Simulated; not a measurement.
# SrN2C, r2SCAN: a self-consistent calculation at fixed positions

Program: an electronic-structure code (development build), plane waves with its own PAW datasets. The cell is strained, with displaced atoms. It was generated, and needn't be a real material.

## Input

Lengths are in Å, energies in eV and positions fractional. Keys for the starting density, mixing and convergence are left out.

```yaml
crystal:
  lattice:
    - [1.949033, 3.407479, -0.01358]
    - [-1.973022, 3.421329, -0.011923]
    - [-1.967114, 1.126493, 4.920474]
  atoms:
    - { symbol: Sr, position: [0.49438, 0.006466, 0.514593] }
    - { symbol: "N", position: [0.120445, 0.779998, 0.248344] }
    - { symbol: "N", position: [0.872224, 0.181832, 0.738168] }
    - { symbol: C, position: [0.005161, 0.989308, 0.993115] }
kpoints:
  mp_grid: { grid: [5, 6, 4], shift: [0.0, 0.0, 0.5] }
magnetization:
  spin_polarized: false
scf:
  occupations: { method: fermi_dirac }
  lower_state_search: "off"
hamiltonian:
  pseudopotentials: { kind: paw }
  xc: r2scan
basis:
  ecutwfc: 500
```

## Result

- Free energy: -4580.0158 eV per cell, -1145.0040 eV per atom (its zero depends on the PAW datasets)
- Energy extrapolated to zero smearing: -4580.0158 eV per cell
- Valence electrons: 24
- k-points at the start of the run: 60
- Spin: not polarised

Electrons near each atom are the smooth valence density's integral over a sphere (radii in Å: Sr 1.40, N 1.02, C 1.06). The spheres may overlap, only waves up to 11 Å⁻¹ are summed, and the values aren't ionic charges.

| Atom | Electrons |
|---|---|
| Sr 1 | 8.12 |
| N 2 | 5.28 |
| N 3 | 5.32 |
| C 4 | 5.00 |

Long-wave Fourier components of the smooth valence density, as the integral over the cell of the density times exp(-iG·r), in electrons:

| h k l | d, Å | Re | Im |
|---|---|---|---|
| 0 0 1 | 4.924 | -4.36 | 0.76 |
| 1 1 0 | 3.332 | 3.79 | 1.06 |
| 0 1 1 | 3.322 | 4.22 | 2.11 |
| 1 0 0 | 3.301 | 2.50 | -0.12 |
| 0 1 0 | 3.100 | 9.18 | 0.21 |
| 1 1 1 | 3.090 | 10.1 | 0.31 |
| 1 0 -1 | 3.087 | 11.9 | 0.34 |
| 1 1 -1 | 2.516 | 2.46 | 0.02 |
| 0 1 2 | 2.502 | 3.13 | -0.98 |
| 1 0 1 | 2.492 | 1.04 | -0.45 |
| 0 0 2 | 2.462 | -0.63 | -1.03 |
| 0 1 -1 | 2.236 | -6.51 | -0.53 |
| 1 0 -2 | 2.232 | -5.39 | -0.59 |
| 1 1 2 | 2.226 | -6.07 | -0.30 |

This state isn't known to be the ground state.
